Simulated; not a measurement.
# O3PbTi, RPBE with spin-orbit coupling: a self-consistent calculation at fixed positions

Program: an electronic-structure code (development build), plane waves with its own PAW datasets. The cell is strained, with displaced atoms. It was generated, and needn't be a real material.

## Input

Lengths are in Å, energies in eV and positions fractional. Keys for the starting density, mixing and convergence are left out.

```yaml
crystal:
  lattice:
    - [3.94851209, -0.0057866, -0.00381073]
    - [-0.0057866, 3.94038965, 0.00364398]
    - [-0.00403612, 0.00385951, 4.1995194]
  atoms:
    - { symbol: O, position: [0.51773343, 0.03266154, 0.6064322] }
    - { symbol: O, position: [0.98153138, 0.46751221, 0.59246558] }
    - { symbol: O, position: [0.51856214, 0.46939461, 0.12239747] }
    - { symbol: Pb, position: [0.99380166, 0.02649579, 1.054e-05] }
    - { symbol: Ti, position: [0.54644865, 0.52422176, 0.5175504] }
kpoints:
  mp_grid: { grid: [5, 5, 4], shift: [0.0, 0.0, 0.0] }
magnetization:
  noncollinear: true
  spin_orbit: true
scf:
  occupations: { method: gaussian, width: 0.0149 }
hamiltonian:
  pseudopotentials: { kind: paw_fr }
  xc: rpbe
basis:
  ecutwfc: 420
```

## Result

- Free energy: -16174.9645 eV per cell, -3234.9929 eV per atom (its zero depends on the PAW datasets)
- Energy extrapolated to zero smearing: -16174.9645 eV per cell
- Valence electrons: 44
- k-points at the start of the run: 51
- Spin: spinor wavefunctions, with every site's spin moment under 0.01 μB

Electrons near each atom are the smooth valence density's integral over a sphere (radii in Å: O 0.95, Pb 1.40, Ti 1.40). The spheres may overlap, only waves up to 11 Å⁻¹ are summed, and the values aren't ionic charges.

| Atom | Electrons |
|---|---|
| O 1 | 5.69 |
| O 2 | 5.74 |
| O 3 | 5.76 |
| Pb 4 | 11.82 |
| Ti 5 | 12.54 |

Long-wave Fourier components of the smooth valence density, as the integral over the cell of the density times exp(-iG·r), in electrons:

| h k l | d, Å | Re | Im |
|---|---|---|---|
| 0 0 1 | 4.199 | -3.86 | 3.42 |
| 1 0 0 | 3.949 | -4.00 | 4.63 |
| 0 1 0 | 3.940 | -4.27 | -3.31 |
| 1 0 -1 | 2.879 | 10.9 | -4.18 |
| 0 1 1 | 2.876 | 11.4 | 1.21 |
| 1 0 1 | 2.874 | 9.94 | -0.21 |
| 0 1 -1 | 2.871 | 10.7 | -3.89 |
| 1 -1 0 | 2.793 | 9.02 | -0.96 |
| 1 1 0 | 2.785 | 9.08 | -3.50 |
| 1 -1 -1 | 2.329 | 8.76 | 7.26 |
| 1 -1 1 | 2.323 | 7.48 | -5.00 |
| 1 1 -1 | 2.321 | 8.10 | 8.15 |
| 1 1 1 | 2.321 | 8.91 | -4.05 |
| 0 0 2 | 2.100 | 11.8 | -10.5 |

This state isn't known to be the ground state.
